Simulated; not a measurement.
# S8Nb6Yb, a composed functional: a self-consistent calculation at fixed positions

Program: an electronic-structure code (development build), plane waves with its own PAW datasets. The cell is a known structure type with other elements put in, then strained and with its atoms displaced. It was generated, and needn't be a real material.

## Input

Lengths are in Å, energies in eV and positions fractional. Keys for the starting density, mixing and convergence are left out.

```yaml
crystal:
  lattice:
    - [6.662826, 0.056676, -0.071294]
    - [0.129462, 6.461425, 0.185767]
    - [0.002117, 0.256976, 6.750833]
  atoms:
    - { symbol: S, position: [0.24521, 0.251366, 0.2368] }
    - { symbol: S, position: [0.763936, 0.746308, 0.74962] }
    - { symbol: S, position: [0.396764, 0.126794, 0.749045] }
    - { symbol: S, position: [0.744389, 0.377082, 0.122919] }
    - { symbol: S, position: [0.105773, 0.749806, 0.384762] }
    - { symbol: S, position: [0.599024, 0.879112, 0.243511] }
    - { symbol: S, position: [0.240763, 0.629026, 0.87953] }
    - { symbol: S, position: [0.877126, 0.255924, 0.618099] }
    - { symbol: Nb, position: [0.229229, 0.408496, 0.553608] }
    - { symbol: Nb, position: [0.566315, 0.227435, 0.417322] }
    - { symbol: Nb, position: [0.422369, 0.551364, 0.235438] }
    - { symbol: Nb, position: [0.77546, 0.571919, 0.437081] }
    - { symbol: Nb, position: [0.441806, 0.776798, 0.564671] }
    - { symbol: Nb, position: [0.574341, 0.43208, 0.796817] }
    - { symbol: Yb, position: [0.001788, 0.988117, 0.034729] }
kpoints:
  mp_grid: { grid: [3, 3, 3], shift: [0.5, 0.5, 0.0] }
magnetization:
  spin_polarized: false
scf:
  occupations: { method: fermi_dirac }
  lower_state_search: "off"
hamiltonian:
  pseudopotentials: { kind: paw }
  xc:
    exchange: { pbe: { weight: 1.0, kappa: 0.711, mu: 0.1025 } }
    correlation: pbesol
basis:
  ecutwfc: 420
```

## Result

- Free energy: -47582.8451 eV per cell, -3172.1897 eV per atom (its zero depends on the PAW datasets)
- Energy extrapolated to zero smearing: -47582.6398 eV per cell
- Valence electrons: 150
- k-points at the start of the run: 14
- Spin: not polarised

Electrons near each atom are the smooth valence density's integral over a sphere (radii in Å: S 1.32, Nb 1.40, Yb 1.40). The spheres may overlap, only waves up to 11 Å⁻¹ are summed, and the values aren't ionic charges.

| Atom | Electrons |
|---|---|
| S 1 | 5.62 |
| S 2 | 5.48 |
| S 3 | 5.54 |
| S 4 | 5.52 |
| S 5 | 5.47 |
| S 6 | 5.50 |
| S 7 | 5.33 |
| S 8 | 5.50 |
| Nb 9 | 11.73 |
| Nb 10 | 11.84 |
| Nb 11 | 11.93 |
| Nb 12 | 11.78 |
| Nb 13 | 11.65 |
| Nb 14 | 11.64 |
| Yb 15 | 21.91 |

Long-wave Fourier components of the smooth valence density, as its integral over the cell times exp(-iG·r), in electrons:

| h k l | d, Å | Re | Im |
|---|---|---|---|
| 0 0 1 | 6.740 | -15.2 | -6.91 |
| 1 0 0 | 6.660 | -15.5 | 0.30 |
| 0 1 0 | 6.448 | -15.3 | -0.67 |
| 0 1 1 | 4.824 | 26.2 | -2.02 |
| 1 0 -1 | 4.766 | 25.0 | 3.06 |
| 1 0 1 | 4.709 | 24.9 | -2.83 |
| 1 1 0 | 4.701 | 26.4 | 2.37 |
| 1 -1 0 | 4.567 | 24.8 | -3.76 |
| 0 1 -1 | 4.511 | 23.9 | 4.12 |
| 1 1 1 | 3.931 | 30.7 | -2.75 |
| 1 -1 -1 | 3.883 | 21.6 | 1.47 |
| 1 1 -1 | 3.785 | 23.5 | 6.61 |
| 1 -1 1 | 3.687 | 22.1 | -7.00 |
| 0 0 2 | 3.370 | 11.0 | -3.63 |

This state isn't known to be the ground state.
